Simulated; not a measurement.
# Cd2V4O8, a composed functional: a self-consistent calculation at fixed positions

Program: an electronic-structure code (development build), plane waves with its own PAW datasets. The cell is a known structure type with other elements put in, at an estimated volume. It was generated, and needn't be a real material.

## Input

Lengths are in Å, energies in eV and positions fractional. Keys for the starting density, mixing and convergence are left out.

```yaml
crystal:
  lattice:
    - [0.0, 4.515823, 4.515823]
    - [4.515823, 0.0, 4.515823]
    - [4.515823, 4.515823, 0.0]
  atoms:
    - { symbol: Cd, position: [0.0, 0.0, 0.0] }
    - { symbol: Cd, position: [0.25, 0.25, 0.25] }
    - { symbol: V, position: [0.625, 0.625, 0.625] }
    - { symbol: V, position: [0.125, 0.625, 0.625] }
    - { symbol: V, position: [0.625, 0.625, 0.125] }
    - { symbol: V, position: [0.625, 0.125, 0.625] }
    - { symbol: O, position: [0.386, 0.386, 0.386] }
    - { symbol: O, position: [0.408, 0.864, 0.864] }
    - { symbol: O, position: [0.386, 0.386, 0.842] }
    - { symbol: O, position: [0.864, 0.408, 0.864] }
    - { symbol: O, position: [0.842, 0.386, 0.386] }
    - { symbol: O, position: [0.864, 0.864, 0.864] }
    - { symbol: O, position: [0.386, 0.842, 0.386] }
    - { symbol: O, position: [0.864, 0.864, 0.408] }
kpoints:
  mp_grid: { grid: [4, 4, 4], shift: [0.0, 0.0, 0.0] }
magnetization:
  spin_polarized: false
scf:
  occupations: { method: fermi_dirac }
  lower_state_search: "off"
hamiltonian:
  pseudopotentials: { kind: paw }
  xc: { exchange: rpbe, correlation: vwn5 }
basis:
  ecutwfc: 420
```

## Result

- Free energy: -33022.4919 eV per cell, -2358.7494 eV per atom (its zero depends on the PAW datasets)
- Energy extrapolated to zero smearing: -33022.1527 eV per cell
- Valence electrons: 140
- k-points at the start of the run: 8
- Spin: not polarised

Electrons near each atom are the smooth valence density's integral over a sphere (radii in Å: Cd 1.40, V 1.40, O 0.95). The spheres may overlap, only waves up to 11 Å⁻¹ are summed, and the values aren't ionic charges.

| Atom | Electrons |
|---|---|
| Cd 1 | 18.90 |
| Cd 2 | 18.90 |
| V 3 | 12.04 |
| V 4 | 12.04 |
| V 5 | 12.04 |
| V 6 | 12.04 |
| O 7 | 5.68 |
| O 8 | 5.68 |
| O 9 | 5.68 |
| O 10 | 5.68 |
| O 11 | 5.68 |
| O 12 | 5.68 |
| O 13 | 5.68 |
| O 14 | 5.68 |

Long-wave Fourier components of the smooth valence density, as its integral over the cell times exp(-iG·r), in electrons:

| h k l | d, Å | Re | Im |
|---|---|---|---|
| 0 0 1 | 5.214 | -1.37 | 1.37 |
| 0 1 0 | 5.214 | -1.37 | 1.37 |
| 1 0 0 | 5.214 | -1.37 | 1.37 |
| 1 1 1 | 5.214 | -1.37 | -1.37 |
| 1 1 2 | 3.193 | 28.7 | 0.00 |
| 1 2 1 | 3.193 | 28.7 | 0.00 |
| 1 -1 0 | 3.193 | 28.7 | 0.00 |
| 2 1 1 | 3.193 | 28.7 | 0.00 |
| 0 1 -1 | 3.193 | 28.7 | 0.00 |
| 1 0 -1 | 3.193 | 28.7 | 0.00 |
| 1 2 0 | 2.723 | 22.7 | 22.7 |
| 1 2 2 | 2.723 | 22.7 | -22.7 |
| 1 -1 1 | 2.723 | 22.7 | -22.7 |
| 1 -1 -1 | 2.723 | 22.7 | 22.7 |

This state isn't known to be the ground state.
